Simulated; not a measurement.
# La4I2Co4, r2SCAN: a self-consistent calculation at fixed positions

Program: an electronic-structure code (development build), plane waves with its own PAW datasets. The cell is a known structure type with other elements put in, at an estimated volume. It was generated, and needn't be a real material.

## Input

Lengths are in Å, energies in eV and positions fractional. Keys for the starting density, mixing and convergence are left out.

```yaml
crystal:
  lattice:
    - [4.154635, 0.0, 0.0]
    - [-2.077318, 3.598023, 0.0]
    - [0.0, 0.0, 18.21908]
  atoms:
    - { symbol: La, position: [0.0, 0.0, 0.39078] }
    - { symbol: La, position: [0.0, 0.0, 0.89078] }
    - { symbol: La, position: [0.0, 0.0, 0.10922] }
    - { symbol: La, position: [0.0, 0.0, 0.60922] }
    - { symbol: I, position: [0.6667, 0.3333, 0.25] }
    - { symbol: I, position: [0.3334, 0.6667, 0.75] }
    - { symbol: Co, position: [0.6667, 0.3333, 0.50262] }
    - { symbol: Co, position: [0.3334, 0.6667, 0.00262] }
    - { symbol: Co, position: [0.6667, 0.3333, 0.99738] }
    - { symbol: Co, position: [0.3333, 0.6666, 0.49738] }
kpoints:
  mp_grid: { grid: [5, 5, 1], shift: [0.0, 0.0, 0.0] }
magnetization:
  spin_polarized: false
scf:
  occupations: { method: fermi_dirac, width: 0.0315 }
  lower_state_search: "off"
hamiltonian:
  pseudopotentials: { kind: paw }
  xc: r2scan
basis:
  ecutwfc: 500
```

## Result

- Free energy: -60645.9021 eV per cell, -6064.5902 eV per atom (its zero depends on the PAW datasets)
- Energy extrapolated to zero smearing: -60645.8958 eV per cell
- Valence electrons: 146
- k-points at the start of the run: 13
- Spin: not polarised

Electrons near each atom are the smooth valence density's integral over a sphere (radii in Å: La 1.40, I 1.40, Co 1.39). The spheres may overlap, only waves up to 11 Å⁻¹ are summed, and the values aren't ionic charges.

| Atom | Electrons |
|---|---|
| La 1 | 8.22 |
| La 2 | 8.22 |
| La 3 | 8.22 |
| La 4 | 8.22 |
| I 5 | 15.17 |
| I 6 | 15.17 |
| Co 7 | 16.68 |
| Co 8 | 16.68 |
| Co 9 | 16.68 |
| Co 10 | 16.68 |

Long-wave Fourier components of the smooth valence density, as its integral over the cell times exp(-iG·r), in electrons:

| h k l | d, Å | Re | Im |
|---|---|---|---|
| 0 0 2 | 9.110 | 41.7 | 0.00 |
| 0 0 4 | 4.555 | 61.1 | 0.00 |
| 0 1 0 | 3.598 | -18.3 | 0.00 |
| 1 -1 0 | 3.598 | -18.3 | 0.01 |
| 1 0 0 | 3.598 | -18.3 | 0.01 |
| 0 1 1 | 3.530 | -19.1 | 0.00 |
| 0 1 -1 | 3.530 | 19.1 | 0.00 |
| 1 -1 1 | 3.530 | -19.1 | 0.01 |
| 1 -1 -1 | 3.530 | 19.1 | -0.01 |
| 1 0 1 | 3.530 | 19.1 | 0.00 |
| 1 0 -1 | 3.530 | -19.1 | 0.01 |
| 0 1 2 | 3.346 | -11.8 | 0.00 |
| 0 1 -2 | 3.346 | -11.8 | 0.00 |
| 1 -1 2 | 3.346 | -11.8 | 0.00 |

This state isn't known to be the ground state.
